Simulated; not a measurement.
# C2Cl2O4Hg2Ge2CaZn2, PBE: a self-consistent calculation at fixed positions

Program: an electronic-structure code (development build), plane waves with its own PAW datasets. The cell is a stack of two films. It was generated, and needn't be a real material.

## Input

Lengths are in Å, energies in eV and positions fractional. Keys for the starting density, mixing and convergence are left out.

```yaml
crystal:
  lattice:
    - [4.251715, -0.004455, 0.076907]
    - [0.020256, 4.115387, -0.018973]
    - [0.271883, -0.068655, 14.407832]
  atoms:
    - { symbol: C, position: [0.345885, 0.470182, 0.48823] }
    - { symbol: C, position: [0.085948, 0.74262, 0.490419] }
    - { symbol: Cl, position: [0.89976, 0.280478, 0.114554] }
    - { symbol: Cl, position: [0.38368, 0.771936, 0.257702] }
    - { symbol: O, position: [0.522695, 0.446722, 0.558328] }
    - { symbol: O, position: [0.368306, 0.299758, 0.423257] }
    - { symbol: O, position: [0.915928, 0.752707, 0.421314] }
    - { symbol: O, position: [0.054293, 0.90085, 0.556185] }
    - { symbol: Hg, position: [0.383906, 0.770752, 0.050469] }
    - { symbol: Hg, position: [0.906178, 0.284905, 0.318817] }
    - { symbol: Ge, position: [0.735972, 0.48594, 0.947649] }
    - { symbol: Ge, position: [0.747874, 0.483976, 0.774269] }
    - { symbol: Ca, position: [0.251207, 0.992513, 0.859772] }
    - { symbol: Zn, position: [0.737897, 0.985882, 0.669647] }
    - { symbol: Zn, position: [0.237266, 0.489621, 0.669425] }
kpoints:
  mp_grid: { grid: [4, 5, 2], shift: [0.5, 0.0, 0.0] }
magnetization:
  spin_polarized: false
scf:
  occupations: { method: fermi_dirac, width: 0.0939 }
  lower_state_search: "off"
hamiltonian:
  pseudopotentials: { kind: paw }
  xc: pbe
basis:
  ecutwfc: 420
```

## Result

- Free energy: -49599.2341 eV per cell, -3306.6156 eV per atom (its zero depends on the PAW datasets)
- Energy extrapolated to zero smearing: -49599.1830 eV per cell
- Valence electrons: 148
- k-points at the start of the run: 20
- Spin: not polarised

Electrons near each atom are the smooth valence density's integral over a sphere (radii in Å: C 1.06, Cl 1.28, O 0.95, Hg 1.40, Ge 1.40, Ca 1.40, Zn 1.40). The spheres may overlap, only waves up to 11 Å⁻¹ are summed, and the values aren't ionic charges.

| Atom | Electrons |
|---|---|
| C 1 | 5.93 |
| C 2 | 6.15 |
| Cl 3 | 6.14 |
| Cl 4 | 6.11 |
| O 5 | 5.95 |
| O 6 | 6.09 |
| O 7 | 5.94 |
| O 8 | 6.17 |
| Hg 9 | 18.55 |
| Hg 10 | 18.26 |
| Ge 11 | 12.99 |
| Ge 12 | 13.13 |
| Ca 13 | 8.48 |
| Zn 14 | 11.20 |
| Zn 15 | 11.35 |

Long-wave Fourier components of the smooth valence density, as its integral over the cell times exp(-iG·r), in electrons:

| h k l | d, Å | Re | Im |
|---|---|---|---|
| 0 0 1 | 14.400 | -4.32 | 8.94 |
| 0 0 2 | 7.200 | 3.79 | 1.98 |
| 0 0 3 | 4.800 | 25.8 | -8.79 |
| 1 0 0 | 4.250 | 1.89 | 7.56 |
| 1 0 1 | 4.117 | -22.1 | -5.44 |
| 0 1 0 | 4.115 | -22.0 | 2.63 |
| 1 0 -1 | 4.035 | -8.60 | 10.7 |
| 0 1 -1 | 3.967 | 5.62 | 18.3 |
| 0 1 1 | 3.947 | -6.71 | 5.53 |
| 1 0 2 | 3.720 | -23.8 | -3.08 |
| 1 0 -2 | 3.602 | -0.66 | -26.7 |
| 0 0 4 | 3.600 | 2.28 | -10.3 |
| 0 1 -2 | 3.587 | -15.6 | 25.5 |
| 0 1 2 | 3.558 | 14.7 | 11.7 |

This state isn't known to be the ground state.
